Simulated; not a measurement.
# Ir4Si4, PBE: a self-consistent calculation at fixed positions

Program: an electronic-structure code (development build), plane waves with its own PAW datasets. The cell is a known structure type with other elements put in, then strained and with its atoms displaced. It was generated, and needn't be a real material.

## Input

Lengths are in Å, energies in eV and positions fractional. Keys for the starting density, mixing and convergence are left out.

```yaml
crystal:
  lattice:
    - [5.888723, 0.000595, -0.027919]
    - [0.000532, 5.39203, 0.040561]
    - [-0.015513, 0.025229, 3.361618]
  atoms:
    - { symbol: Ir, position: [0.210699, 0.058365, 0.22494] }
    - { symbol: Ir, position: [0.788867, 0.025981, 0.762078] }
    - { symbol: Ir, position: [0.720453, 0.502178, 0.767211] }
    - { symbol: Ir, position: [0.322593, 0.495424, 0.240876] }
    - { symbol: Si, position: [0.596979, 0.170823, 0.240723] }
    - { symbol: Si, position: [0.409272, 0.793993, 0.703104] }
    - { symbol: Si, position: [0.058023, 0.258409, 0.779412] }
    - { symbol: Si, position: [0.929283, 0.651395, 0.32298] }
kpoints:
  mp_grid: { grid: [3, 4, 5], shift: [0.0, 0.0, 0.0] }
magnetization:
  spin_polarized: false
scf:
  occupations: { method: gaussian, width: 0.0386 }
  lower_state_search: "off"
hamiltonian:
  pseudopotentials: { kind: paw }
  xc: pbe
basis:
  ecutwfc: 420
```

## Result

- Free energy: -50284.1733 eV per cell, -6285.5217 eV per atom (its zero depends on the PAW datasets)
- Energy extrapolated to zero smearing: -50284.1718 eV per cell
- Valence electrons: 84
- k-points at the start of the run: 31
- Spin: not polarised

Electrons near each atom are the smooth valence density's integral over a sphere (radii in Å: Ir 1.40, Si 1.40). The spheres may overlap, only waves up to 11 Å⁻¹ are summed, and the values aren't ionic charges.

| Atom | Electrons |
|---|---|
| Ir 1 | 16.79 |
| Ir 2 | 16.91 |
| Ir 3 | 16.73 |
| Ir 4 | 16.51 |
| Si 5 | 4.81 |
| Si 6 | 4.05 |
| Si 7 | 5.48 |
| Si 8 | 4.23 |

Long-wave Fourier components of the smooth valence density, as the integral over the cell of the density times exp(-iG·r), in electrons:

| h k l | d, Å | Re | Im |
|---|---|---|---|
| 1 0 0 | 5.888 | -1.53 | 1.61 |
| 0 1 0 | 5.392 | -0.81 | -7.99 |
| 1 1 0 | 3.977 | 8.96 | -2.66 |
| 1 -1 0 | 3.976 | 13.4 | 1.43 |
| 0 0 1 | 3.361 | 3.73 | 0.15 |
| 2 0 0 | 2.944 | -30.3 | 4.23 |
| 1 0 -1 | 2.931 | 35.3 | -3.07 |
| 1 0 1 | 2.907 | -34.8 | 2.37 |
| 0 1 1 | 2.872 | -1.49 | -0.64 |
| 0 1 -1 | 2.833 | 3.02 | -2.35 |
| 0 2 0 | 2.696 | 30.8 | -9.90 |
| 1 -1 -1 | 2.589 | 2.77 | 5.37 |
| 2 1 0 | 2.584 | -3.74 | -0.20 |
| 2 -1 0 | 2.584 | 1.06 | -7.84 |

This state isn't known to be the ground state.
